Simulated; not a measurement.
# Mg2Ti2O6, a composed functional: a self-consistent calculation at fixed positions

Program: an electronic-structure code (development build), plane waves with its own PAW datasets. The cell is strained, with displaced atoms. It was generated, and needn't be a real material.

## Input

Lengths are in Å, energies in eV and positions fractional. Keys for the starting density, mixing and convergence are left out.

```yaml
crystal:
  lattice:
    - [2.345734, -4.475385, 0.045119]
    - [2.302862, -1.620469, -4.135001]
    - [5.502107, -0.033082, 0.03397]
  atoms:
    - { symbol: Mg, position: [0.667276, 0.591266, 0.088007] }
    - { symbol: Mg, position: [0.352541, 0.367698, 0.955318] }
    - { symbol: Ti, position: [0.844527, 0.883343, 0.423279] }
    - { symbol: Ti, position: [0.077998, 0.162447, 0.604055] }
    - { symbol: O, position: [0.065008, 0.744367, 0.728711] }
    - { symbol: O, position: [0.397599, 0.057751, 0.804899] }
    - { symbol: O, position: [0.709319, 0.455624, 0.747311] }
    - { symbol: O, position: [0.923921, 0.271816, 0.262664] }
    - { symbol: O, position: [0.581124, 0.937465, 0.249714] }
    - { symbol: O, position: [0.237719, 0.597368, 0.233967] }
kpoints:
  mp_grid: { grid: [3, 3, 2], shift: [0, 0, 0] }
magnetization:
  spin_polarized: false
scf:
  occupations: { method: fermi_dirac }
hamiltonian:
  pseudopotentials: { kind: paw }
  xc: { exchange: pbe, correlation: pbe, exx: { coeff: 0.423 } }
basis:
  ecutwfc: 420
```

## Result

The hybrid ran on the mesh above. Its free energy and density were then corrected to a 4×4×4 mesh, by adding the change that a PBE run showed between the two meshes.

- Free energy: -12263.8237 eV per cell, -1226.3824 eV per atom (its zero depends on the PAW datasets)
- Valence electrons: 80
- k-points at the start of the run: 10
- Spin: not polarised

Electrons near each atom are the smooth valence density's integral over a sphere (radii in Å: Mg 1.40, Ti 1.40, O 0.95). The spheres may overlap, only waves up to 11 Å⁻¹ are summed, and the values aren't ionic charges.

| Atom | Electrons |
|---|---|
| Mg 1 | 10.43 |
| Mg 2 | 10.39 |
| Ti 3 | 11.64 |
| Ti 4 | 11.43 |
| O 5 | 5.80 |
| O 6 | 5.72 |
| O 7 | 5.90 |
| O 8 | 5.92 |
| O 9 | 5.79 |
| O 10 | 5.81 |

Long-wave Fourier components of the smooth valence density, as the integral over the cell of the density times exp(-iG·r), in electrons:

| h k l | d, Å | Re | Im |
|---|---|---|---|
| 0 0 1 | 4.644 | 0.86 | -1.07 |
| 1 0 0 | 4.171 | 3.36 | 3.15 |
| 1 1 1 | 4.161 | 0.95 | 1.07 |
| 0 1 0 | 4.160 | -1.68 | -1.34 |
| 1 0 1 | 3.746 | -9.33 | -2.76 |
| 0 1 1 | 3.682 | -9.36 | -0.48 |
| 1 1 0 | 3.667 | -3.66 | -1.00 |
| 1 1 2 | 2.733 | -19.7 | 0.47 |
| 0 1 -1 | 2.726 | -22.1 | -2.84 |
| 1 0 -1 | 2.707 | -25.2 | -5.43 |
| 1 -1 0 | 2.531 | 12.2 | 0.63 |
| 2 1 1 | 2.526 | 9.38 | 0.11 |
| 1 2 1 | 2.501 | 15.5 | -0.03 |
| 1 0 2 | 2.372 | -0.66 | -4.02 |

This state isn't known to be the ground state.
